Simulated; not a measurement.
# Se8Al4Ca2, a composed functional: a self-consistent calculation at fixed positions

Program: an electronic-structure code (development build), plane waves with its own PAW datasets. The cell is a known structure type with other elements put in, then strained and with its atoms displaced. It was generated, and needn't be a real material.

## Input

Lengths are in Å, energies in eV and positions fractional. Keys for the starting density, mixing and convergence are left out.

```yaml
crystal:
  lattice:
    - [6.823837, 0.223997, -0.166888]
    - [0.151698, 4.470044, 0.019222]
    - [-1.914783, -0.020694, 8.768743]
  atoms:
    - { symbol: Se, position: [0.607865, 0.273696, 0.051065] }
    - { symbol: Se, position: [0.356274, 0.761689, 0.977407] }
    - { symbol: Se, position: [0.155786, 0.205084, 0.078986] }
    - { symbol: Se, position: [0.860973, 0.792454, 0.892806] }
    - { symbol: Al, position: [0.332774, 0.254121, 0.871887] }
    - { symbol: Al, position: [0.634887, 0.776629, 0.113981] }
    - { symbol: Ca, position: [0.764193, 0.245647, 0.436886] }
    - { symbol: Ca, position: [0.260517, 0.738246, 0.554957] }
    - { symbol: Se, position: [0.512656, 0.22047, 0.684958] }
    - { symbol: Se, position: [0.397437, 0.736791, 0.282616] }
    - { symbol: Se, position: [0.077074, 0.257806, 0.712624] }
    - { symbol: Se, position: [0.957983, 0.70217, 0.312607] }
    - { symbol: Al, position: [0.882915, 0.254393, 0.88045] }
    - { symbol: Al, position: [0.176966, 0.75247, 0.116409] }
kpoints:
  mp_grid: { grid: [3, 4, 2], shift: [0.0, 0.5, 0.5] }
magnetization:
  spin_polarized: false
scf:
  occupations: { method: gaussian, width: 0.0299 }
  lower_state_search: "off"
hamiltonian:
  pseudopotentials: { kind: paw }
  xc:
    exchange: { pbe: { weight: 1.0, kappa: 1.231, mu: 0.1776 } }
    correlation: lyp
basis:
  ecutwfc: 420
```

## Result

- Free energy: -49346.7166 eV per cell, -3524.7655 eV per atom (its zero depends on the PAW datasets)
- Energy extrapolated to zero smearing: -49346.7166 eV per cell
- Valence electrons: 160
- k-points at the start of the run: 12
- Spin: not polarised

Electrons near each atom are the smooth valence density's integral over a sphere (radii in Å: Se 1.40, Al 1.40, Ca 1.40). The spheres may overlap, only waves up to 11 Å⁻¹ are summed, and the values aren't ionic charges.

| Atom | Electrons |
|---|---|
| Se 1 | 15.69 |
| Se 2 | 16.14 |
| Se 3 | 15.80 |
| Se 4 | 15.53 |
| Al 5 | 3.57 |
| Al 6 | 3.13 |
| Ca 7 | 8.37 |
| Ca 8 | 8.56 |
| Se 9 | 15.32 |
| Se 10 | 15.68 |
| Se 11 | 15.65 |
| Se 12 | 15.29 |
| Al 13 | 3.05 |
| Al 14 | 4.62 |

Long-wave Fourier components of the smooth valence density, as the integral over the cell of the density times exp(-iG·r), in electrons:

| h k l | d, Å | Re | Im |
|---|---|---|---|
| 0 0 1 | 8.719 | 26.5 | -0.82 |
| 1 0 0 | 6.620 | -1.90 | -14.8 |
| 1 0 -1 | 6.003 | -3.85 | -5.20 |
| 1 0 1 | 4.757 | -6.88 | -1.25 |
| 0 1 0 | 4.463 | 2.82 | -0.17 |
| 0 0 2 | 4.359 | 1.96 | -2.83 |
| 1 0 -2 | 4.117 | 11.0 | -14.1 |
| 0 1 1 | 3.990 | 32.8 | 6.89 |
| 0 1 -1 | 3.955 | -20.2 | -6.70 |
| 1 1 0 | 3.821 | 10.4 | 2.85 |
| 1 1 -1 | 3.677 | 3.25 | 6.80 |
| 1 -1 0 | 3.590 | -11.3 | -5.40 |
| 1 -1 -1 | 3.493 | 16.5 | -11.6 |
| 2 0 -1 | 3.371 | -14.4 | -8.21 |

This state isn't known to be the ground state.
